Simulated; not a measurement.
# GaMn3N, HSE06: a self-consistent calculation at fixed positions

Program: an electronic-structure code (development build), plane waves with its own PAW datasets. The cell is strained, with displaced atoms. It was generated, and needn't be a real material.

## Input

Lengths are in Å, energies in eV and positions fractional. Keys for the starting density, mixing and convergence are left out.

```yaml
crystal:
  lattice:
    - [3.796677, -0.023452, 0.007505]
    - [-0.023452, 3.82443, 0.050697]
    - [0.007505, 0.050697, 3.912506]
  atoms:
    - { symbol: Ga, position: [0.967778, 0.985243, 0.00764] }
    - { symbol: Mn, position: [0.985966, 0.500011, 0.501333], spin: 4.5 }
    - { symbol: Mn, position: [0.502765, 0.013413, 0.496588], spin: 4.5 }
    - { symbol: Mn, position: [0.492395, 0.499632, 0.007198], spin: 4.5 }
    - { symbol: "N", position: [0.515217, 0.487653, 0.501104] }
kpoints:
  mp_grid: { grid: [5, 5, 5], shift: [0, 0, 0] }
magnetization:
  spin_polarized: true
scf:
  occupations: { method: fermi_dirac }
hamiltonian:
  pseudopotentials: { kind: paw }
  xc: hse06
basis:
  ecutwfc: 420
```

## Result

- Free energy: -15861.6507 eV per cell, -3172.3301 eV per atom (its zero depends on the PAW datasets)
- Energy extrapolated to zero smearing: -15861.6178 eV per cell
- Valence electrons: 63
- k-points at the start of the run: 63
- Spin: collinear
- Total spin moment of the cell: about 3.5 μB

Electrons near each atom are the smooth valence density's integral over a sphere (radii in Å: Ga 1.40, Mn 1.40, N 1.02). The spheres may overlap, only waves up to 11 Å⁻¹ are summed, and the values aren't ionic charges. The spin moments are the program's own, from other spheres that don't overlap.

| Atom | Electrons | Spin moment, μB |
|---|---|---|
| Ga 1 | 12.39 | -0.08 |
| Mn 2 | 15.23 | 2.98 |
| Mn 3 | 15.17 | -3.03 |
| Mn 4 | 15.01 | 3.21 |
| N 5 | 5.40 | -0.03 |

Long-wave Fourier components of the smooth valence density, as the integral over the cell of the density times exp(-iG·r), in electrons:

| h k l | d, Å | Re | Im |
|---|---|---|---|
| 0 0 1 | 3.912 | -5.52 | -1.17 |
| 0 1 0 | 3.823 | -5.49 | -0.38 |
| 1 0 0 | 3.796 | -5.64 | 3.13 |
| 0 1 1 | 2.771 | 2.03 | 1.59 |
| 1 0 1 | 2.730 | 1.88 | 0.23 |
| 1 0 -1 | 2.719 | 1.76 | -0.39 |
| 1 -1 0 | 2.711 | 1.94 | -0.69 |
| 0 1 -1 | 2.699 | 1.93 | 2.13 |
| 1 1 0 | 2.677 | 1.66 | 3.05 |
| 1 -1 -1 | 2.244 | 30.0 | 3.58 |
| 1 1 1 | 2.232 | 29.7 | 1.94 |
| 1 -1 1 | 2.212 | 29.7 | 2.32 |
| 1 1 -1 | 2.188 | 28.9 | 3.09 |
| 0 0 2 | 1.956 | 30.8 | -1.16 |

This state isn't known to be the ground state.
